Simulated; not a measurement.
# Sn3Mo3Yb3, r2SCAN: a self-consistent calculation at fixed positions

Program: an electronic-structure code (development build), plane waves with its own PAW datasets. The cell is a known structure type with other elements put in, at an estimated volume. It was generated, and needn't be a real material.

## Input

Lengths are in Å, energies in eV and positions fractional. Keys for the starting density, mixing and convergence are left out.

```yaml
crystal:
  lattice:
    - [3.811593, 6.601869, 0.0]
    - [-3.811593, 6.601869, 0.0]
    - [0.0, 0.0, 3.732195]
  atoms:
    - { symbol: Sn, position: [0.7349, 0.2651, 0.5] }
    - { symbol: Sn, position: [0.2651, 0.0, 0.5] }
    - { symbol: Sn, position: [0.0, 0.7349, 0.5] }
    - { symbol: Mo, position: [0.3333, 0.3334, 0.5] }
    - { symbol: Mo, position: [0.6667, 0.6666, 0.5] }
    - { symbol: Yb, position: [0.40225, 0.59775, 0.0] }
    - { symbol: Yb, position: [0.59775, 0.0, 0.0] }
    - { symbol: Yb, position: [0.0, 0.40225, 0.0] }
    - { symbol: Mo, position: [0.0, 0.0, 0.0] }
kpoints:
  mp_grid: { grid: [3, 3, 5], shift: [0.0, 0.0, 0.5] }
magnetization:
  spin_polarized: false
scf:
  occupations: { method: fermi_dirac }
  lower_state_search: standard
hamiltonian:
  pseudopotentials: { kind: paw }
  xc: r2scan
basis:
  ecutwfc: 500
```

## Result

- Free energy: -74434.4306 eV per cell, -8270.4923 eV per atom (its zero depends on the PAW datasets)
- Energy extrapolated to zero smearing: -74434.1562 eV per cell
- Valence electrons: 156
- k-points at the start of the run: 12
- Spin: not polarised

Electrons near each atom are the smooth valence density's integral over a sphere (radii in Å: Sn 1.40, Mo 1.40, Yb 1.40). The spheres may overlap, only waves up to 11 Å⁻¹ are summed, and the values aren't ionic charges.

| Atom | Electrons |
|---|---|
| Sn 1 | 12.52 |
| Sn 2 | 12.52 |
| Sn 3 | 12.52 |
| Mo 4 | 12.67 |
| Mo 5 | 12.67 |
| Yb 6 | 22.18 |
| Yb 7 | 22.18 |
| Yb 8 | 22.18 |
| Mo 9 | 12.83 |

Long-wave Fourier components of the smooth valence density, as its integral over the cell times exp(-iG·r), in electrons:

| h k l | d, Å | Re | Im |
|---|---|---|---|
| 0 1 0 | 6.602 | -3.92 | 0.00 |
| 1 0 0 | 6.602 | -3.91 | 0.00 |
| 1 1 0 | 6.602 | -3.91 | 0.00 |
| 1 2 0 | 3.812 | -6.82 | 17.5 |
| 1 -1 0 | 3.812 | -6.82 | 17.5 |
| 2 1 0 | 3.812 | -6.82 | -17.5 |
| 0 0 1 | 3.732 | 17.0 | 0.00 |
| 0 2 0 | 3.301 | 20.4 | 0.00 |
| 2 0 0 | 3.301 | 20.4 | 0.00 |
| 2 2 0 | 3.301 | 20.4 | 0.00 |
| 0 1 1 | 3.249 | -1.20 | 0.00 |
| 0 1 -1 | 3.249 | -1.20 | 0.00 |
| 1 0 1 | 3.249 | -1.21 | 0.00 |
| 1 0 -1 | 3.249 | -1.21 | 0.00 |

This state isn't known to be the ground state.
